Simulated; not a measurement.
# As, r2SCAN: a self-consistent calculation at fixed positions

Program: an electronic-structure code (development build), plane waves with its own PAW datasets. The system is an isolated atom, molecule or cluster in a periodic box.

## Input

Lengths are in Å, energies in eV and positions fractional. Keys for the starting density, mixing and convergence are left out.

```yaml
crystal:
  lattice:
    - [9.154719, 0.0, 0.0]
    - [0.0, 10.396874, 0.0]
    - [0.0, 0.0, 9.642831]
  atoms:
    - { symbol: As, position: [0.401297, 0.369098, 0.828072] }
kpoints:
  mp_grid: { grid: [1, 1, 1], shift: [0.0, 0.0, 0.0] }
magnetization:
  spin_polarized: false
scf:
  occupations: { method: methfessel_paxton, width: 0.0225 }
  lower_state_search: "off"
hamiltonian:
  pseudopotentials: { kind: paw }
  xc: r2scan
basis:
  ecutwfc: 500
```

## Result

- Free energy: -4859.4418 eV per cell, -4859.4418 eV per atom (its zero depends on the PAW datasets)
- Energy extrapolated to zero smearing: -4859.4371 eV per cell
- Valence electrons: 15
- k-points at the start of the run: 1
- Spin: not polarised

Electrons near each atom are the smooth valence density's integral over a sphere (radii in Å: As 1.40). The spheres may overlap, only waves up to 11 Å⁻¹ are summed, and the values aren't ionic charges.

| Atom | Electrons |
|---|---|
| As 1 | 13.44 |

Long-wave Fourier components of the smooth valence density, as its integral over the cell times exp(-iG·r), in electrons:

| h k l | d, Å | Re | Im |
|---|---|---|---|
| 0 1 0 | 10.397 | -9.77 | -10.5 |
| 0 0 1 | 9.643 | 6.72 | 12.6 |
| 1 0 0 | 9.155 | -11.5 | -8.25 |
| 0 1 1 | 7.070 | 4.46 | -12.9 |
| 0 1 -1 | 7.070 | -13.2 | 3.49 |
| 1 1 0 | 6.871 | 1.74 | 13.5 |
| 1 -1 0 | 6.871 | 13.3 | -2.74 |
| 1 0 1 | 6.639 | 1.75 | -13.4 |
| 1 0 -1 | 6.639 | -12.1 | 6.01 |
| 1 1 1 | 5.596 | -10.6 | 7.55 |
| 1 1 -1 | 5.596 | 12.2 | 4.62 |
| 1 -1 1 | 5.596 | 8.32 | 10.0 |
| 1 -1 -1 | 5.596 | 3.70 | -12.5 |
| 0 2 0 | 5.198 | -0.95 | 12.7 |

This state isn't known to be the ground state.
